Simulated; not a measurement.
# As2Sn2H4O8, PBE: a self-consistent calculation at fixed positions

Program: an electronic-structure code (development build), plane waves with its own PAW datasets. The cell is a known structure type with other elements put in, then strained and with its atoms displaced. It was generated, and needn't be a real material.

## Input

Lengths are in Å, energies in eV and positions fractional. Keys for the starting density, mixing and convergence are left out.

```yaml
crystal:
  lattice:
    - [-0.092528, 5.076084, 3.544181]
    - [-0.064171, -5.153533, 3.653447]
    - [5.31249, 0.024019, -3.713461]
  atoms:
    - { symbol: As, position: [0.00584, 0.012037, 0.009359] }
    - { symbol: As, position: [0.755241, 0.252242, 0.508598] }
    - { symbol: Sn, position: [0.484907, 0.486849, 0.000447] }
    - { symbol: Sn, position: [0.253585, 0.738091, 0.515018] }
    - { symbol: H, position: [0.005293, 0.634697, 0.918286] }
    - { symbol: H, position: [0.735927, 0.085188, 0.07922] }
    - { symbol: H, position: [0.833968, 0.970722, 0.575578] }
    - { symbol: H, position: [0.397733, 0.256457, 0.415485] }
    - { symbol: O, position: [0.211447, 0.268619, 0.232656] }
    - { symbol: O, position: [0.037365, 0.971753, 0.769666] }
    - { symbol: O, position: [0.735021, 0.284149, 0.262796] }
    - { symbol: O, position: [0.024904, 0.466664, 0.733361] }
    - { symbol: O, position: [0.028761, 0.784676, 0.052825] }
    - { symbol: O, position: [0.721179, 0.966319, 0.943853] }
    - { symbol: O, position: [0.713933, 0.973446, 0.438893] }
    - { symbol: O, position: [0.532438, 0.268471, 0.549395] }
kpoints:
  mp_grid: { grid: [4, 4, 4], shift: [0.5, 0.0, 0.5] }
magnetization:
  spin_polarized: false
scf:
  occupations: { method: fermi_dirac }
  lower_state_search: "off"
hamiltonian:
  pseudopotentials: { kind: paw }
  xc: pbe
basis:
  ecutwfc: 420
```

## Result

- Free energy: -26349.3984 eV per cell, -1646.8374 eV per atom (its zero depends on the PAW datasets)
- Energy extrapolated to zero smearing: -26349.3132 eV per cell
- Valence electrons: 110
- k-points at the start of the run: 32
- Spin: not polarised

Electrons near each atom are the smooth valence density's integral over a sphere (radii in Å: As 1.40, Sn 1.40, H 0.66, O 0.95). The spheres may overlap, only waves up to 11 Å⁻¹ are summed, and the values aren't ionic charges.

| Atom | Electrons |
|---|---|
| As 1 | 19.50 |
| As 2 | 19.33 |
| Sn 3 | 11.90 |
| Sn 4 | 11.89 |
| H 5 | 1.13 |
| H 6 | 1.36 |
| H 7 | 1.14 |
| H 8 | 1.20 |
| O 9 | 6.21 |
| O 10 | 5.95 |
| O 11 | 5.87 |
| O 12 | 6.11 |
| O 13 | 6.12 |
| O 14 | 6.24 |
| O 15 | 6.17 |
| O 16 | 6.26 |

Long-wave Fourier components of the smooth valence density, as its integral over the cell times exp(-iG·r), in electrons:

| h k l | d, Å | Re | Im |
|---|---|---|---|
| 0 1 -1 | 5.241 | 13.5 | 10.7 |
| 0 0 1 | 5.230 | 0.33 | 0.61 |
| 1 0 -1 | 5.175 | 10.7 | -12.3 |
| 1 -1 0 | 5.114 | -0.55 | 1.95 |
| 0 1 0 | 5.097 | 10.7 | -12.7 |
| 1 0 0 | 5.006 | 11.4 | 9.50 |
| 1 -1 -1 | 3.668 | 41.7 | 1.58 |
| 1 -1 1 | 3.645 | 42.4 | -2.73 |
| 1 1 -1 | 3.596 | 0.93 | -0.31 |
| 0 1 -2 | 3.051 | 11.2 | 1.09 |
| 1 0 -2 | 3.044 | -1.82 | 12.2 |
| 1 1 -2 | 3.025 | 36.0 | 21.0 |
| 1 -2 1 | 2.989 | -4.49 | 13.2 |
| 0 2 -1 | 2.972 | 35.8 | -14.3 |

This state isn't known to be the ground state.
